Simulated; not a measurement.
# NiI2, r2SCAN: a self-consistent calculation at fixed positions

Program: an electronic-structure code (development build), plane waves with its own PAW datasets. The cell is strained, with displaced atoms. It was generated, and needn't be a real material.

## Input

Lengths are in Å, energies in eV and positions fractional. Keys for the starting density, mixing and convergence are left out.

```yaml
crystal:
  lattice:
    - [3.921959, -0.001278, 0.008849]
    - [-1.962086, 3.384506, -0.001217]
    - [-1.946483, 1.134817, 6.577481]
  atoms:
    - { symbol: Ni, position: [0.957381, 0.037363, 0.032585] }
    - { symbol: I, position: [0.244635, 0.696306, 0.786283] }
    - { symbol: I, position: [0.799654, 0.221222, 0.301912] }
kpoints:
  mp_grid: { grid: [5, 5, 3], shift: [0.5, 0.0, 0.0] }
magnetization:
  spin_polarized: false
scf:
  occupations: { method: fermi_dirac, width: 0.0412 }
  lower_state_search: "off"
hamiltonian:
  pseudopotentials: { kind: paw }
  xc: r2scan
basis:
  ecutwfc: 500
```

## Result

- Free energy: -20901.0218 eV per cell, -6967.0073 eV per atom (its zero depends on the PAW datasets)
- Energy extrapolated to zero smearing: -20901.0047 eV per cell
- Valence electrons: 52
- k-points at the start of the run: 38
- Spin: not polarised

Electrons near each atom are the smooth valence density's integral over a sphere (radii in Å: Ni 1.38, I 1.40). The spheres may overlap, only waves up to 11 Å⁻¹ are summed, and the values aren't ionic charges.

| Atom | Electrons |
|---|---|
| Ni 1 | 17.27 |
| I 2 | 15.09 |
| I 3 | 15.08 |

Long-wave Fourier components of the smooth valence density, as its integral over the cell times exp(-iG·r), in electrons:

| h k l | d, Å | Re | Im |
|---|---|---|---|
| 0 0 1 | 6.581 | 15.0 | -3.04 |
| 1 0 0 | 3.346 | 17.4 | 3.23 |
| 1 -1 -1 | 3.344 | 9.76 | 9.35 |
| 0 1 0 | 3.334 | 12.1 | -3.76 |
| 0 0 2 | 3.290 | -5.45 | 5.80 |
| 1 -1 0 | 3.213 | -7.32 | 15.1 |
| 1 0 -1 | 3.203 | -8.50 | 3.48 |
| 0 1 1 | 3.203 | -8.50 | -5.62 |
| 1 0 1 | 2.802 | 30.0 | -6.59 |
| 1 -1 -2 | 2.793 | 26.6 | 13.4 |
| 0 1 -1 | 2.788 | 29.3 | 9.18 |
| 1 -1 1 | 2.578 | 13.9 | 2.23 |
| 0 1 2 | 2.572 | 12.9 | -8.44 |
| 1 0 -2 | 2.567 | 8.52 | 7.33 |

This state isn't known to be the ground state.
